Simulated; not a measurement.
# FeB6, PBE: a self-consistent calculation at fixed positions

Program: an electronic-structure code (development build), plane waves with its own PAW datasets. The cell is a known structure type with other elements put in, then strained and with its atoms displaced. It was generated, and needn't be a real material.

## Input

Lengths are in Å, energies in eV and positions fractional. Keys for the starting density, mixing and convergence are left out.

```yaml
crystal:
  lattice:
    - [3.804615, -0.020041, -0.002471]
    - [-0.020041, 3.759752, -0.001166]
    - [-0.002471, -0.001166, 3.749659]
  atoms:
    - { symbol: Fe, position: [0.017327, 0.02376, 0.999501] }
    - { symbol: B, position: [0.491014, 0.477411, 0.209763] }
    - { symbol: B, position: [0.48859, 0.500561, 0.769887] }
    - { symbol: B, position: [0.206841, 0.509303, 0.526878] }
    - { symbol: B, position: [0.795334, 0.510446, 0.504051] }
    - { symbol: B, position: [0.502135, 0.21933, 0.514053] }
    - { symbol: B, position: [0.503844, 0.772834, 0.508207] }
kpoints:
  mp_grid: { grid: [5, 5, 5], shift: [0.5, 0.0, 0.0] }
magnetization:
  spin_polarized: false
scf:
  occupations: { method: fermi_dirac }
  lower_state_search: "off"
hamiltonian:
  pseudopotentials: { kind: paw }
  xc: pbe
basis:
  ecutwfc: 420
```

## Result

- Free energy: -5405.4978 eV per cell, -772.2140 eV per atom (its zero depends on the PAW datasets)
- Energy extrapolated to zero smearing: -5405.3439 eV per cell
- Valence electrons: 34
- k-points at the start of the run: 63
- Spin: not polarised

Electrons near each atom are the smooth valence density's integral over a sphere (radii in Å: Fe 1.40, B 1.15). The spheres may overlap, only waves up to 11 Å⁻¹ are summed, and the values aren't ionic charges.

| Atom | Electrons |
|---|---|
| Fe 1 | 14.97 |
| B 2 | 4.27 |
| B 3 | 4.94 |
| B 4 | 4.61 |
| B 5 | 4.46 |
| B 6 | 4.55 |
| B 7 | 4.63 |

Long-wave Fourier components of the smooth valence density, as its integral over the cell times exp(-iG·r), in electrons:

| h k l | d, Å | Re | Im |
|---|---|---|---|
| 1 0 0 | 3.804 | 5.87 | -1.58 |
| 0 1 0 | 3.760 | 5.45 | -1.90 |
| 0 0 1 | 3.750 | 5.69 | 0.78 |
| 1 -1 0 | 2.688 | 12.1 | 0.43 |
| 1 0 -1 | 2.672 | 11.7 | -1.09 |
| 1 0 1 | 2.669 | 12.1 | -1.41 |
| 1 1 0 | 2.660 | 11.6 | -2.35 |
| 0 1 -1 | 2.656 | 12.2 | -1.53 |
| 0 1 1 | 2.654 | 12.0 | -2.11 |
| 1 -1 -1 | 2.185 | 10.3 | 0.31 |
| 1 -1 1 | 2.184 | 9.83 | 0.42 |
| 1 1 -1 | 2.171 | 9.76 | -2.41 |
| 1 1 1 | 2.168 | 9.65 | -2.24 |
| 2 0 0 | 1.902 | 9.20 | -1.64 |

This state isn't known to be the ground state.
